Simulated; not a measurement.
# NiRh2Se4, PBE with spin-orbit coupling: a self-consistent calculation at fixed positions

Program: an electronic-structure code (development build), plane waves with its own PAW datasets. The cell is strained, with displaced atoms. It was generated, and needn't be a real material.

## Input

Lengths are in Å, energies in eV and positions fractional. Keys for the starting density, mixing and convergence are left out.

```yaml
crystal:
  lattice:
    - [0.020724, 3.661503, -0.023755]
    - [6.342921, 0.035677, 0.003535]
    - [-2.950175, 1.849385, -5.519435]
  atoms:
    - { symbol: Ni, position: [0.077926, 0.98005, 0.975463], spin: 2, spin_axis: [-0.45207, 0.28339, -0.84577] }
    - { symbol: Rh, position: [0.217617, 0.728142, 0.474684], spin: 1, spin_axis: [-0.45207, 0.28339, -0.84577] }
    - { symbol: Rh, position: [0.726352, 0.252685, 0.511137], spin: 1, spin_axis: [-0.45207, 0.28339, -0.84577] }
    - { symbol: Se, position: [0.373027, 0.96705, 0.276886] }
    - { symbol: Se, position: [0.666061, 0.003253, 0.707646] }
    - { symbol: Se, position: [0.873131, 0.444855, 0.226671] }
    - { symbol: Se, position: [0.115246, 0.52799, 0.75987] }
kpoints:
  mp_grid: { grid: [5, 3, 3], shift: [0.0, 0.0, 0.0] }
magnetization:
  noncollinear: true
  spin_orbit: true
scf:
  occupations: { method: fermi_dirac }
hamiltonian:
  pseudopotentials: { kind: paw_fr }
  xc: pbe
basis:
  ecutwfc: 420
```

## Result

- Free energy: -40528.2126 eV per cell, -5789.7447 eV per atom (its zero depends on the PAW datasets)
- Energy extrapolated to zero smearing: -40528.1367 eV per cell
- Valence electrons: 116
- k-points at the start of the run: 45
- Spin: spinor wavefunctions, with every site's spin moment under 0.01 μB

Electrons near each atom are the smooth valence density's integral over a sphere (radii in Å: Ni 1.38, Rh 1.40, Se 1.40). The spheres may overlap, only waves up to 11 Å⁻¹ are summed, and the values aren't ionic charges.

| Atom | Electrons |
|---|---|
| Ni 1 | 17.54 |
| Rh 2 | 16.55 |
| Rh 3 | 16.47 |
| Se 4 | 15.22 |
| Se 5 | 15.31 |
| Se 6 | 15.04 |
| Se 7 | 15.06 |

Long-wave Fourier components of the smooth valence density, as the integral over the cell of the density times exp(-iG·r), in electrons:

| h k l | d, Å | Re | Im |
|---|---|---|---|
| 0 1 0 | 5.585 | 14.7 | 2.20 |
| 0 0 1 | 5.506 | -16.0 | 1.05 |
| 0 1 -1 | 5.406 | 10.5 | -0.70 |
| 1 0 1 | 3.488 | 13.0 | -2.98 |
| 1 0 0 | 3.461 | 16.3 | -4.34 |
| 0 1 1 | 3.229 | 7.42 | 2.97 |
| 1 1 0 | 3.185 | 11.6 | -0.85 |
| 0 2 -1 | 3.169 | 17.6 | 0.54 |
| 1 -1 1 | 3.155 | 9.43 | -0.47 |
| 0 1 -2 | 3.126 | 20.2 | -2.55 |
| 1 1 1 | 2.794 | -39.4 | -11.5 |
| 0 2 0 | 2.792 | 30.4 | 7.66 |
| 0 0 2 | 2.753 | -6.69 | 2.21 |
| 1 -1 0 | 2.747 | -40.6 | -5.95 |

This state isn't known to be the ground state.
